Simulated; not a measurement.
# As3Yb, PBE: a self-consistent calculation at fixed positions

Program: an electronic-structure code (development build), plane waves with its own PAW datasets. The cell is a crystal's, with a point defect. It was generated, and needn't be a real material.

## Input

Lengths are in Å, energies in eV and positions fractional. Keys for the starting density, mixing and convergence are left out.

```yaml
crystal:
  lattice:
    - [4.195104, -2.212279, 3.281737]
    - [2.448028, 3.331433, -0.108956]
    - [-1.773632, 1.157795, 3.234253]
  atoms:
    - { symbol: As, position: [0.222584, 0.456781, 0.991363] }
    - { symbol: Yb, position: [0.72476, 0.962721, 0.486235] }
    - { symbol: As, position: [0.275297, 0.047498, 0.506517] }
    - { symbol: As, position: [0.769387, 0.546254, 0.011625] }
kpoints:
  mp_grid: { grid: [3, 5, 5], shift: [0.0, 0.5, 0.0] }
magnetization:
  spin_polarized: false
scf:
  occupations: { method: fermi_dirac, width: 0.0186 }
  lower_state_search: "off"
hamiltonian:
  pseudopotentials: { kind: paw }
  xc: pbe
basis:
  ecutwfc: 420
```

## Result

- Free energy: -28364.2358 eV per cell, -7091.0590 eV per atom (its zero depends on the PAW datasets)
- Energy extrapolated to zero smearing: -28364.2336 eV per cell
- Valence electrons: 69
- k-points at the start of the run: 38
- Spin: not polarised

Electrons near each atom are the smooth valence density's integral over a sphere (radii in Å: As 1.40, Yb 1.40). The spheres may overlap, only waves up to 11 Å⁻¹ are summed, and the values aren't ionic charges.

| Atom | Electrons |
|---|---|
| As 1 | 13.87 |
| Yb 2 | 22.25 |
| As 3 | 14.10 |
| As 4 | 14.24 |

Long-wave Fourier components of the smooth valence density, as its integral over the cell times exp(-iG·r), in electrons:

| h k l | d, Å | Re | Im |
|---|---|---|---|
| 1 0 0 | 5.731 | -1.58 | 8.05 |
| 0 1 0 | 4.106 | 7.16 | 1.24 |
| 0 0 1 | 3.859 | -7.10 | -1.38 |
| 1 1 0 | 3.523 | -20.9 | 6.30 |
| 1 0 1 | 3.251 | 10.7 | -6.09 |
| 1 -1 0 | 3.179 | 5.54 | 6.57 |
| 1 0 -1 | 3.153 | 4.19 | -6.36 |
| 0 1 -1 | 2.893 | -44.5 | 0.18 |
| 2 0 0 | 2.866 | -43.1 | -2.84 |
| 0 1 1 | 2.737 | -41.2 | -1.33 |
| 1 1 -1 | 2.638 | 1.79 | -6.20 |
| 1 1 1 | 2.567 | 2.70 | -5.25 |
| 1 -1 1 | 2.531 | 0.58 | -5.80 |
| 2 1 0 | 2.479 | -4.68 | -2.08 |

This state isn't known to be the ground state.
